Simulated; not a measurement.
# Se4Sb2Tl2, PBEsol: a self-consistent calculation at fixed positions

Program: an electronic-structure code (development build), plane waves with its own PAW datasets. The cell is strained, with displaced atoms. It was generated, and needn't be a real material.

## Input

Lengths are in Å, energies in eV and positions fractional. Keys for the starting density, mixing and convergence are left out.

```yaml
crystal:
  lattice:
    - [4.28609, -0.01885, 0.001327]
    - [-0.020293, 4.571279, 0.005661]
    - [0.003811, 0.015095, 12.216829]
  atoms:
    - { symbol: Se, position: [0.043329, 0.487023, 0.245076] }
    - { symbol: Se, position: [0.487212, 0.435658, 0.764165] }
    - { symbol: Se, position: [0.00522, 0.460415, 0.720895] }
    - { symbol: Se, position: [0.521493, 0.497538, 0.228848] }
    - { symbol: Sb, position: [0.013266, 0.954028, 0.010447] }
    - { symbol: Sb, position: [0.465673, 0.947994, 0.510563] }
    - { symbol: Tl, position: [0.524416, 0.492536, 0.037286] }
    - { symbol: Tl, position: [0.01686, 0.526993, 0.508773] }
kpoints:
  mp_grid: { grid: [4, 4, 2], shift: [0.0, 0.0, 0.5] }
magnetization:
  spin_polarized: false
scf:
  occupations: { method: fermi_dirac }
  lower_state_search: "off"
hamiltonian:
  pseudopotentials: { kind: paw }
  xc: pbesol
basis:
  ecutwfc: 420
```

## Result

- Free energy: -57097.2888 eV per cell, -7137.1611 eV per atom (its zero depends on the PAW datasets)
- Energy extrapolated to zero smearing: -57097.1556 eV per cell
- Valence electrons: 120
- k-points at the start of the run: 16
- Spin: not polarised

Electrons near each atom are the smooth valence density's integral over a sphere (radii in Å: Se 1.40, Sb 1.40, Tl 1.40). The spheres may overlap, only waves up to 11 Å⁻¹ are summed, and the values aren't ionic charges.

| Atom | Electrons |
|---|---|
| Se 1 | 15.44 |
| Se 2 | 15.25 |
| Se 3 | 15.37 |
| Se 4 | 15.69 |
| Sb 5 | 12.93 |
| Sb 6 | 12.96 |
| Tl 7 | 11.44 |
| Tl 8 | 11.36 |

Long-wave Fourier components of the smooth valence density, as its integral over the cell times exp(-iG·r), in electrons:

| h k l | d, Å | Re | Im |
|---|---|---|---|
| 0 0 1 | 12.217 | 0.77 | -2.34 |
| 0 0 2 | 6.108 | -9.60 | -16.7 |
| 0 1 0 | 4.571 | -48.4 | -1.59 |
| 1 0 0 | 4.286 | -0.06 | -6.06 |
| 0 1 1 | 4.285 | 6.07 | 0.85 |
| 0 1 -1 | 4.278 | -7.37 | -5.48 |
| 0 0 3 | 4.072 | -4.81 | -3.06 |
| 1 0 1 | 4.045 | -0.63 | 4.95 |
| 1 0 -1 | 4.043 | -0.97 | 2.60 |
| 0 1 2 | 3.664 | 49.8 | 24.0 |
| 0 1 -2 | 3.655 | 48.8 | 7.59 |
| 1 0 2 | 3.510 | 1.86 | -1.03 |
| 1 0 -2 | 3.507 | 1.22 | 1.56 |
| 1 -1 0 | 3.140 | -0.28 | -2.43 |

This state isn't known to be the ground state.
